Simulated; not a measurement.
# Cs4Si2As4, PBE: a self-consistent calculation at fixed positions

Program: an electronic-structure code (development build), plane waves with its own PAW datasets. The cell matches entry 1008523 of the Crystallography Open Database, at 1.019 times its volume per atom.

## Input

Lengths are in Å, energies in eV and positions fractional. Keys for the starting density, mixing and convergence are left out.

```yaml
crystal:
  lattice:
    - [0.0, 0.0, 6.461092]
    - [7.258665, -3.80973, 3.230546]
    - [7.258665, 3.80973, -3.230546]
  atoms:
    - { symbol: Cs, position: [0.3356, 0.0173, 0.6885] }
    - { symbol: Cs, position: [0.6644, 0.9827, 0.3115] }
    - { symbol: Cs, position: [0.1644, 0.6885, 0.0173] }
    - { symbol: Cs, position: [0.8356, 0.3115, 0.9827] }
    - { symbol: Si, position: [0.25, 0.5, 0.5] }
    - { symbol: Si, position: [0.75, 0.5, 0.5] }
    - { symbol: As, position: [0.3458, 0.7452, 0.4368] }
    - { symbol: As, position: [0.6542, 0.2548, 0.5632] }
    - { symbol: As, position: [0.1542, 0.4368, 0.7452] }
    - { symbol: As, position: [0.8458, 0.5632, 0.2548] }
kpoints:
  mp_grid: { grid: [4, 3, 3], shift: [0.5, 0.0, 0.0] }
magnetization:
  spin_polarized: false
scf:
  occupations: { method: fermi_dirac }
  lower_state_search: "off"
hamiltonian:
  pseudopotentials: { kind: paw }
  xc: pbe
basis:
  ecutwfc: 420
```

## Result

- Free energy: -43383.9606 eV per cell, -4338.3961 eV per atom (its zero depends on the PAW datasets)
- Energy extrapolated to zero smearing: -43383.9601 eV per cell
- Valence electrons: 104
- k-points at the start of the run: 12
- Spin: not polarised

Electrons near each atom are the smooth valence density's integral over a sphere (radii in Å: Cs 1.40, Si 1.40, As 1.40). The spheres may overlap, only waves up to 11 Å⁻¹ are summed, and the values aren't ionic charges.

| Atom | Electrons |
|---|---|
| Cs 1 | 6.70 |
| Cs 2 | 6.70 |
| Cs 3 | 6.70 |
| Cs 4 | 6.70 |
| Si 5 | 3.47 |
| Si 6 | 3.47 |
| As 7 | 14.17 |
| As 8 | 14.17 |
| As 9 | 14.17 |
| As 10 | 14.17 |

Long-wave Fourier components of the smooth valence density, as its integral over the cell times exp(-iG·r), in electrons:

| h k l | d, Å | Re | Im |
|---|---|---|---|
| 0 1 1 | 7.259 | 21.8 | 0.00 |
| 0 0 1 | 6.747 | -23.9 | 0.00 |
| 0 1 0 | 6.747 | -23.9 | 0.00 |
| 0 1 2 | 4.085 | -8.85 | 0.00 |
| 0 2 1 | 4.085 | -8.85 | 0.00 |
| 1 0 -2 | 4.077 | -20.3 | 0.00 |
| 1 1 1 | 4.077 | -20.3 | 0.00 |
| 1 2 0 | 4.077 | 20.3 | 0.00 |
| 1 -1 -1 | 4.077 | 20.3 | 0.00 |
| 0 1 -1 | 3.810 | -21.6 | 0.00 |
| 0 2 2 | 3.629 | -40.6 | 0.00 |
| 0 0 2 | 3.373 | -2.06 | 0.00 |
| 0 2 0 | 3.373 | -2.06 | 0.00 |
| 2 1 -1 | 3.231 | 54.2 | 0.00 |

This state isn't known to be the ground state.
